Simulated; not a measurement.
# CoF6Pt, r2SCAN: a self-consistent calculation at fixed positions

Program: an electronic-structure code (development build), plane waves with its own PAW datasets. The cell is a known structure type with other elements put in, then strained and with its atoms displaced. It was generated, and needn't be a real material.

## Input

Lengths are in Å, energies in eV and positions fractional. Keys for the starting density, mixing and convergence are left out.

```yaml
crystal:
  lattice:
    - [4.849248, 0.005719, -0.045421]
    - [-2.419671, 4.274688, 0.021483]
    - [-2.464985, 1.421678, 4.602164]
  atoms:
    - { symbol: Co, position: [0.502485, 0.518454, 0.494406] }
    - { symbol: F, position: [0.252174, 0.127178, 0.754353] }
    - { symbol: F, position: [0.885104, 0.367815, 0.758632] }
    - { symbol: F, position: [0.632006, 0.760599, 0.758427] }
    - { symbol: F, position: [0.76199, 0.888255, 0.246979] }
    - { symbol: F, position: [0.119659, 0.631609, 0.247283] }
    - { symbol: F, position: [0.36934, 0.238225, 0.246808] }
    - { symbol: Pt, position: [0.007911, 0.003885, 0.017277] }
kpoints:
  mp_grid: { grid: [5, 5, 4], shift: [0.5, 0.0, 0.5] }
magnetization:
  spin_polarized: true
scf:
  occupations: { method: gaussian, width: 0.0255 }
hamiltonian:
  pseudopotentials: { kind: paw }
  xc: r2scan
basis:
  ecutwfc: 500
```

## Result

- Free energy: -22523.3116 eV per cell, -2815.4140 eV per atom (its zero depends on the PAW datasets)
- Energy extrapolated to zero smearing: -22523.3116 eV per cell
- Valence electrons: 77
- k-points at the start of the run: 50
- Spin: collinear
- Total spin moment of the cell: about 3.0 μB

Electrons near each atom are the smooth valence density's integral over a sphere (radii in Å: Co 1.39, F 0.96, Pt 1.40). The spheres may overlap, only waves up to 11 Å⁻¹ are summed, and the values aren't ionic charges. The spin moments are the program's own, from other spheres that don't overlap.

| Atom | Electrons | Spin moment, μB |
|---|---|---|
| Co 1 | 16.82 | 2.53 |
| F 2 | 6.77 | 0.04 |
| F 3 | 6.82 | 0.03 |
| F 4 | 6.79 | 0.04 |
| F 5 | 6.85 | 0.03 |
| F 6 | 6.84 | 0.04 |
| F 7 | 6.86 | 0.03 |
| Pt 8 | 18.26 | 0.03 |

Long-wave Fourier components of the smooth valence density, as the integral over the cell of the density times exp(-iG·r), in electrons:

| h k l | d, Å | Re | Im |
|---|---|---|---|
| 0 0 1 | 4.579 | 0.58 | -1.94 |
| 0 1 0 | 4.085 | 0.79 | 0.84 |
| 1 -1 -1 | 4.047 | 0.53 | 0.16 |
| 1 0 0 | 4.018 | 0.22 | -0.55 |
| 0 1 1 | 3.630 | 30.3 | -3.11 |
| 1 0 -1 | 3.624 | 30.3 | 0.65 |
| 1 -1 0 | 3.567 | 29.9 | 1.20 |
| 1 -1 -2 | 2.683 | 17.3 | 2.13 |
| 0 1 -1 | 2.679 | 16.7 | -0.61 |
| 1 0 1 | 2.643 | 16.8 | -1.36 |
| 1 1 0 | 2.461 | 5.78 | -1.50 |
| 1 -2 -1 | 2.456 | 6.12 | 2.91 |
| 2 -1 -1 | 2.424 | 6.22 | 1.17 |
| 1 0 -2 | 2.320 | -3.12 | 2.36 |

This state isn't known to be the ground state.
